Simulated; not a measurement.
# Al2Ge4Yb4, PBE: a self-consistent calculation at fixed positions

Program: an electronic-structure code (development build), plane waves with its own PAW datasets. The cell is disordered. It was generated, and needn't be a real material.

## Input

Lengths are in Å, energies in eV and positions fractional. Keys for the starting density, mixing and convergence are left out.

```yaml
crystal:
  lattice:
    - [4.764115, -2.059772, -0.754367]
    - [5.021425, 4.775112, 0.855028]
    - [-0.875339, -0.454147, 6.417948]
  atoms:
    - { symbol: Al, position: [0.425937, 0.724989, 0.178311] }
    - { symbol: Al, position: [0.100828, 0.08836, 0.462128] }
    - { symbol: Ge, position: [0.092729, 0.139194, 0.894898] }
    - { symbol: Ge, position: [0.821749, 0.379407, 0.111468] }
    - { symbol: Ge, position: [0.971201, 0.657062, 0.232545] }
    - { symbol: Ge, position: [0.9799, 0.431576, 0.65415] }
    - { symbol: Yb, position: [0.674348, 0.034885, 0.002949] }
    - { symbol: Yb, position: [0.704825, 0.858449, 0.547043] }
    - { symbol: Yb, position: [0.484642, 0.328917, 0.370657] }
    - { symbol: Yb, position: [0.377399, 0.628765, 0.750218] }
kpoints:
  mp_grid: { grid: [4, 3, 3], shift: [0.5, 0.5, 0.0] }
magnetization:
  spin_polarized: false
scf:
  occupations: { method: fermi_dirac }
  lower_state_search: "off"
hamiltonian:
  pseudopotentials: { kind: paw }
  xc: pbe
basis:
  ecutwfc: 420
```

## Result

- Free energy: -73434.9924 eV per cell, -7343.4992 eV per atom (its zero depends on the PAW datasets)
- Energy extrapolated to zero smearing: -73434.8072 eV per cell
- Valence electrons: 158
- k-points at the start of the run: 18
- Spin: not polarised

Electrons near each atom are the smooth valence density's integral over a sphere (radii in Å: Al 1.40, Ge 1.40, Yb 1.40). The spheres may overlap, only waves up to 11 Å⁻¹ are summed, and the values aren't ionic charges.

| Atom | Electrons |
|---|---|
| Al 1 | 2.14 |
| Al 2 | 2.06 |
| Ge 3 | 13.12 |
| Ge 4 | 13.23 |
| Ge 5 | 13.14 |
| Ge 6 | 13.07 |
| Yb 7 | 22.19 |
| Yb 8 | 22.24 |
| Yb 9 | 22.21 |
| Yb 10 | 22.11 |

Long-wave Fourier components of the smooth valence density, as its integral over the cell times exp(-iG·r), in electrons:

| h k l | d, Å | Re | Im |
|---|---|---|---|
| 0 1 0 | 6.479 | -8.64 | -3.45 |
| 0 0 1 | 6.293 | -1.17 | 6.80 |
| 1 1 0 | 4.754 | -7.56 | 21.5 |
| 1 0 0 | 4.729 | -11.0 | 27.4 |
| 0 1 1 | 4.681 | 0.86 | -11.1 |
| 0 1 -1 | 4.364 | 33.3 | -18.9 |
| 1 0 -1 | 4.325 | -3.61 | 3.14 |
| 1 1 -1 | 4.210 | -8.52 | -19.2 |
| 1 1 1 | 3.480 | 36.2 | -5.98 |
| 1 0 1 | 3.401 | 29.7 | 3.16 |
| 1 2 0 | 3.307 | -28.8 | 4.34 |
| 1 -1 0 | 3.282 | -4.74 | 24.1 |
| 0 2 0 | 3.239 | 2.98 | 4.27 |
| 1 -1 -1 | 3.192 | 24.2 | 2.63 |

This state isn't known to be the ground state.
